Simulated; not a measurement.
# O6CoSr4Cl2, a composed functional: a self-consistent calculation at fixed positions

Program: an electronic-structure code (development build), plane waves with its own PAW datasets. The cell is a crystal's, with a point defect. It was generated, and needn't be a real material.

## Input

Lengths are in Å, energies in eV and positions fractional. Keys for the starting density, mixing and convergence are left out.

```yaml
crystal:
  lattice:
    - [3.889426, -0.069746, 0.008012]
    - [-0.069746, 3.862362, 0.097764]
    - [0.029375, 0.358449, 14.390645]
  atoms:
    - { symbol: O, position: [0.239171, 0.253581, 0.07629] }
    - { symbol: O, position: [0.747113, 0.733844, 0.925036] }
    - { symbol: Co, position: [0.23161, 0.262026, 0.201308] }
    - { symbol: Sr, position: [0.750904, 0.758911, 0.341324] }
    - { symbol: Sr, position: [0.239938, 0.255661, 0.649356] }
    - { symbol: Sr, position: [0.755107, 0.753298, 0.101143] }
    - { symbol: Sr, position: [0.252845, 0.220852, 0.900088] }
    - { symbol: Cl, position: [0.260545, 0.258232, 0.426351] }
    - { symbol: Cl, position: [0.739465, 0.755865, 0.57607] }
    - { symbol: O, position: [0.242872, 0.763307, 0.227581] }
    - { symbol: O, position: [0.752489, 0.248172, 0.225326] }
    - { symbol: O, position: [0.752731, 0.247433, 0.770238] }
    - { symbol: O, position: [0.235801, 0.745197, 0.767547] }
kpoints:
  mp_grid: { grid: [5, 5, 2], shift: [0.5, 0.0, 0.0] }
magnetization:
  spin_polarized: false
scf:
  occupations: { method: fermi_dirac }
  lower_state_search: "off"
hamiltonian:
  pseudopotentials: { kind: paw }
  xc: { exchange: rpbe, correlation: pbe }
basis:
  ecutwfc: 420
```

## Result

- Free energy: -24924.7612 eV per cell, -1917.2893 eV per atom (its zero depends on the PAW datasets)
- Energy extrapolated to zero smearing: -24924.5964 eV per cell
- Valence electrons: 107
- k-points at the start of the run: 26
- Spin: not polarised

Electrons near each atom are the smooth valence density's integral over a sphere (radii in Å: O 0.95, Co 1.39, Sr 1.40, Cl 1.28). The spheres may overlap, only waves up to 11 Å⁻¹ are summed, and the values aren't ionic charges.

| Atom | Electrons |
|---|---|
| O 1 | 5.63 |
| O 2 | 5.45 |
| Co 3 | 17.45 |
| Sr 4 | 8.10 |
| Sr 5 | 8.08 |
| Sr 6 | 8.12 |
| Sr 7 | 8.03 |
| Cl 8 | 6.29 |
| Cl 9 | 6.31 |
| O 10 | 5.67 |
| O 11 | 5.68 |
| O 12 | 5.33 |
| O 13 | 5.34 |

Long-wave Fourier components of the smooth valence density, as its integral over the cell times exp(-iG·r), in electrons:

| h k l | d, Å | Re | Im |
|---|---|---|---|
| 0 0 1 | 14.377 | 11.2 | -16.1 |
| 0 0 2 | 7.188 | -22.1 | -10.3 |
| 0 0 3 | 4.792 | -11.3 | 10.0 |
| 1 0 0 | 3.888 | 2.58 | -13.6 |
| 0 1 0 | 3.857 | -0.02 | -13.6 |
| 0 1 1 | 3.773 | -5.13 | -3.36 |
| 1 0 1 | 3.758 | -4.00 | -5.02 |
| 1 0 -1 | 3.748 | 6.38 | -2.23 |
| 0 1 -1 | 3.679 | 5.52 | -4.43 |
| 0 0 4 | 3.594 | -1.97 | 13.1 |
| 0 1 2 | 3.472 | -8.20 | 11.2 |
| 1 0 2 | 3.427 | -10.8 | 8.31 |
| 1 0 -2 | 3.412 | 6.16 | 11.8 |
| 0 1 -2 | 3.329 | 8.82 | 8.81 |

This state isn't known to be the ground state.
